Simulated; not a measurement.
# Br8Pa2, a composed functional: a self-consistent calculation at fixed positions

Program: an electronic-structure code (development build), plane waves with its own PAW datasets. The cell is strained, with displaced atoms. It was generated, and needn't be a real material.

## Input

Lengths are in Å, energies in eV and positions fractional. Keys for the starting density, mixing and convergence are left out.

```yaml
crystal:
  lattice:
    - [-4.31425, 4.322254, 3.890321]
    - [4.338801, -4.338378, 3.93543]
    - [4.378605, 4.402733, -3.908203]
  atoms:
    - { symbol: Br, position: [0.35676, 0.758644, 0.549878] }
    - { symbol: Br, position: [0.817317, 0.713901, 0.470315] }
    - { symbol: Br, position: [0.707391, 0.796648, 0.908316] }
    - { symbol: Br, position: [0.815401, 0.360635, 0.117557] }
    - { symbol: Br, position: [0.632804, 0.203399, 0.444675] }
    - { symbol: Br, position: [0.204565, 0.662345, 0.91804] }
    - { symbol: Br, position: [0.273549, 0.199446, 0.061972] }
    - { symbol: Br, position: [0.19068, 0.288482, 0.589912] }
    - { symbol: Pa, position: [0.126504, 0.890655, 0.267382] }
    - { symbol: Pa, position: [0.897131, 0.164579, 0.751284] }
kpoints:
  mp_grid: { grid: [3, 3, 3], shift: [0.0, 0.5, 0.0] }
magnetization:
  spin_polarized: false
scf:
  occupations: { method: fermi_dirac }
  lower_state_search: "off"
hamiltonian:
  pseudopotentials: { kind: paw }
  xc: { exchange: { slater: 0.65, b88: 0.35 }, correlation: pbesol }
basis:
  ecutwfc: 420
```

## Result

- Free energy: -48441.9905 eV per cell, -4844.1991 eV per atom (its zero depends on the PAW datasets)
- Energy extrapolated to zero smearing: -48441.6961 eV per cell
- Valence electrons: 82
- k-points at the start of the run: 14
- Spin: not polarised

Electrons near each atom are the smooth valence density's integral over a sphere (radii in Å: Br 1.40, Pa 1.40). The spheres may overlap, only waves up to 11 Å⁻¹ are summed, and the values aren't ionic charges.

| Atom | Electrons |
|---|---|
| Br 1 | 6.06 |
| Br 2 | 6.04 |
| Br 3 | 6.04 |
| Br 4 | 6.03 |
| Br 5 | 6.15 |
| Br 6 | 6.07 |
| Br 7 | 6.07 |
| Br 8 | 6.17 |
| Pa 9 | 9.55 |
| Pa 10 | 9.64 |

Long-wave Fourier components of the smooth valence density, as its integral over the cell times exp(-iG·r), in electrons:

| h k l | d, Å | Re | Im |
|---|---|---|---|
| 0 0 1 | 6.212 | -2.86 | 1.79 |
| 1 -1 0 | 6.121 | -1.83 | 1.06 |
| 0 1 0 | 5.841 | 8.35 | -1.24 |
| 0 1 -1 | 5.838 | -6.77 | 0.79 |
| 1 0 0 | 5.813 | 12.8 | -1.71 |
| 1 0 -1 | 5.805 | 8.08 | -1.64 |
| 1 -1 1 | 4.362 | -21.2 | 2.37 |
| 1 -1 -1 | 4.358 | 22.4 | -0.51 |
| 1 1 -1 | 3.913 | -1.69 | 0.62 |
| 0 1 1 | 3.512 | 0.91 | -2.13 |
| 0 1 -2 | 3.509 | 4.42 | 0.88 |
| 1 0 1 | 3.507 | -0.85 | -0.18 |
| 1 0 -2 | 3.501 | -4.48 | 0.43 |
| 1 -2 1 | 3.484 | 0.79 | -0.54 |

This state isn't known to be the ground state.
